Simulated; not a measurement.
# Cu2S4SnFe, r2SCAN: a self-consistent calculation at fixed positions

Program: an electronic-structure code (development build), plane waves with its own PAW datasets. The cell matches entry 1521529 of the Crystallography Open Database, at 0.974 times its volume per atom.

## Input

Lengths are in Å, energies in eV and positions fractional. Keys for the starting density, mixing and convergence are left out.

```yaml
crystal:
  lattice:
    - [5.36699543, 0.0, 0.0]
    - [0.0, 5.36699543, 0.0]
    - [0.0, 0.0, 5.36699543]
  atoms:
    - { symbol: Cu, position: [0.0, 0.5, 0.5003] }
    - { symbol: Cu, position: [0.5, 0.0, 0.4997] }
    - { symbol: S, position: [0.2552, 0.2551, 0.2554] }
    - { symbol: S, position: [0.2551, 0.7448, 0.7446] }
    - { symbol: S, position: [0.7448, 0.7449, 0.2554] }
    - { symbol: S, position: [0.7449, 0.2552, 0.7446] }
    - { symbol: Sn, position: [0.0, 0.0, 0.0] }
    - { symbol: Fe, position: [0.5, 0.5, 0.0] }
kpoints:
  mp_grid: { grid: [4, 4, 4], shift: [0.5, 0.5, 0.5] }
magnetization:
  spin_polarized: true
scf:
  occupations: { method: methfessel_paxton, width: 0.0141 }
hamiltonian:
  pseudopotentials: { kind: paw }
  xc: r2scan
basis:
  ecutwfc: 500
```

## Result

- Free energy: -27413.9120 eV per cell, -3426.7390 eV per atom (its zero depends on the PAW datasets)
- Energy extrapolated to zero smearing: -27413.9120 eV per cell
- Valence electrons: 92
- k-points at the start of the run: 8
- Spin: collinear
- Total spin moment of the cell: about 4.0 μB

Electrons near each atom are the smooth valence density's integral over a sphere (radii in Å: Cu 1.40, S 1.32, Sn 1.40, Fe 1.40). The spheres may overlap, only waves up to 11 Å⁻¹ are summed, and the values aren't ionic charges. The spin moments are the program's own, from other spheres that don't overlap.

| Atom | Electrons | Spin moment, μB |
|---|---|---|
| Cu 1 | 18.75 | 0.08 |
| Cu 2 | 18.75 | 0.08 |
| S 3 | 5.55 | 0.06 |
| S 4 | 5.55 | 0.06 |
| S 5 | 5.55 | 0.06 |
| S 6 | 5.55 | 0.06 |
| Sn 7 | 12.53 | 0.00 |
| Fe 8 | 15.57 | 3.21 |

Long-wave Fourier components of the smooth valence density, as the integral over the cell of the density times exp(-iG·r), in electrons:

| h k l | d, Å | Re | Im |
|---|---|---|---|
| 0 0 1 | 5.367 | -9.80 | 0.00 |
| 0 1 0 | 5.367 | -3.37 | 0.00 |
| 1 0 0 | 5.367 | -3.37 | 0.00 |
| 0 1 1 | 3.795 | -3.13 | -0.06 |
| 0 1 -1 | 3.795 | -3.13 | 0.06 |
| 1 0 1 | 3.795 | -3.13 | 0.06 |
| 1 0 -1 | 3.795 | -3.13 | -0.06 |
| 1 1 0 | 3.795 | -9.67 | 0.00 |
| 1 -1 0 | 3.795 | -9.67 | 0.00 |
| 1 1 1 | 3.099 | 49.4 | 11.2 |
| 1 1 -1 | 3.099 | 49.4 | -11.2 |
| 1 -1 1 | 3.099 | 49.4 | -11.2 |
| 1 -1 -1 | 3.099 | 49.4 | 11.2 |
| 0 0 2 | 2.683 | 37.1 | 0.00 |

This state isn't known to be the ground state.
